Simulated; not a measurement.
# Bi2O4Br2Sr2, r2SCAN: a self-consistent calculation at fixed positions

Program: an electronic-structure code (development build), plane waves with its own PAW datasets. The cell is strained, with displaced atoms. It was generated, and needn't be a real material. It carries a charge of -2 e.

## Input

Lengths are in Å, energies in eV and positions fractional. Keys for the starting density, mixing and convergence are left out.

```yaml
crystal:
  lattice:
    - [5.758501, -0.091437, -0.018298]
    - [2.980908, -6.286839, -0.190514]
    - [0.017912, -0.159691, -5.326652]
  atoms:
    - { symbol: Bi, position: [0.063568, 0.833706, 0.744463] }
    - { symbol: Bi, position: [0.918807, 0.161771, 0.259019] }
    - { symbol: O, position: [0.257374, 0.999812, 0.988783] }
    - { symbol: O, position: [0.768465, 0.995677, 0.490391] }
    - { symbol: O, position: [0.745704, 0.985191, 0.990373] }
    - { symbol: O, position: [0.247188, 0.995193, 0.482785] }
    - { symbol: Br, position: [0.740669, 0.516534, 0.752306] }
    - { symbol: Br, position: [0.248427, 0.488016, 0.25346] }
    - { symbol: Sr, position: [0.386008, 0.219797, 0.756653] }
    - { symbol: Sr, position: [0.62141, 0.791915, 0.238012] }
kpoints:
  mp_grid: { grid: [4, 3, 4], shift: [0.0, 0.0, 0.0] }
magnetization:
  spin_polarized: false
scf:
  occupations: { method: fermi_dirac }
  lower_state_search: "off"
hamiltonian:
  pseudopotentials: { kind: paw }
  xc: r2scan
total_charge: -2
basis:
  ecutwfc: 500
```

## Result

- Free energy: -39777.9477 eV per cell, -3977.7948 eV per atom (its zero depends on the PAW datasets)
- Energy extrapolated to zero smearing: -39777.8700 eV per cell
- Valence electrons: 90
- k-points at the start of the run: 26
- Spin: not polarised

Electrons near each atom are the smooth valence density's integral over a sphere (radii in Å: Bi 1.40, O 0.95, Br 1.40, Sr 1.40). The spheres may overlap, only waves up to 11 Å⁻¹ are summed, and the values aren't ionic charges.

| Atom | Electrons |
|---|---|
| Bi 1 | 13.10 |
| Bi 2 | 13.12 |
| O 3 | 5.75 |
| O 4 | 5.86 |
| O 5 | 5.82 |
| O 6 | 5.79 |
| Br 7 | 6.24 |
| Br 8 | 6.25 |
| Sr 9 | 8.27 |
| Sr 10 | 8.38 |

Long-wave Fourier components of the smooth valence density, as the integral over the cell of the density times exp(-iG·r), in electrons:

| h k l | d, Å | Re | Im |
|---|---|---|---|
| 0 1 0 | 6.231 | 27.9 | 1.09 |
| 0 0 1 | 5.320 | -0.12 | -0.19 |
| 1 1 0 | 5.290 | 6.58 | 1.91 |
| 1 0 0 | 5.163 | 10.1 | 1.35 |
| 0 1 1 | 4.169 | -6.35 | -0.28 |
| 0 1 -1 | 3.933 | 5.98 | 1.45 |
| 1 1 1 | 3.808 | -12.2 | -0.45 |
| 1 0 -1 | 3.742 | -10.6 | 0.25 |
| 1 1 -1 | 3.697 | 6.54 | 0.10 |
| 1 0 1 | 3.669 | 5.89 | 0.15 |
| 1 2 0 | 3.420 | 3.62 | -0.67 |
| 1 -1 0 | 3.318 | 7.77 | 0.12 |
| 0 2 0 | 3.115 | 8.27 | 1.67 |
| 1 2 1 | 2.947 | -31.0 | -0.68 |

This state isn't known to be the ground state.
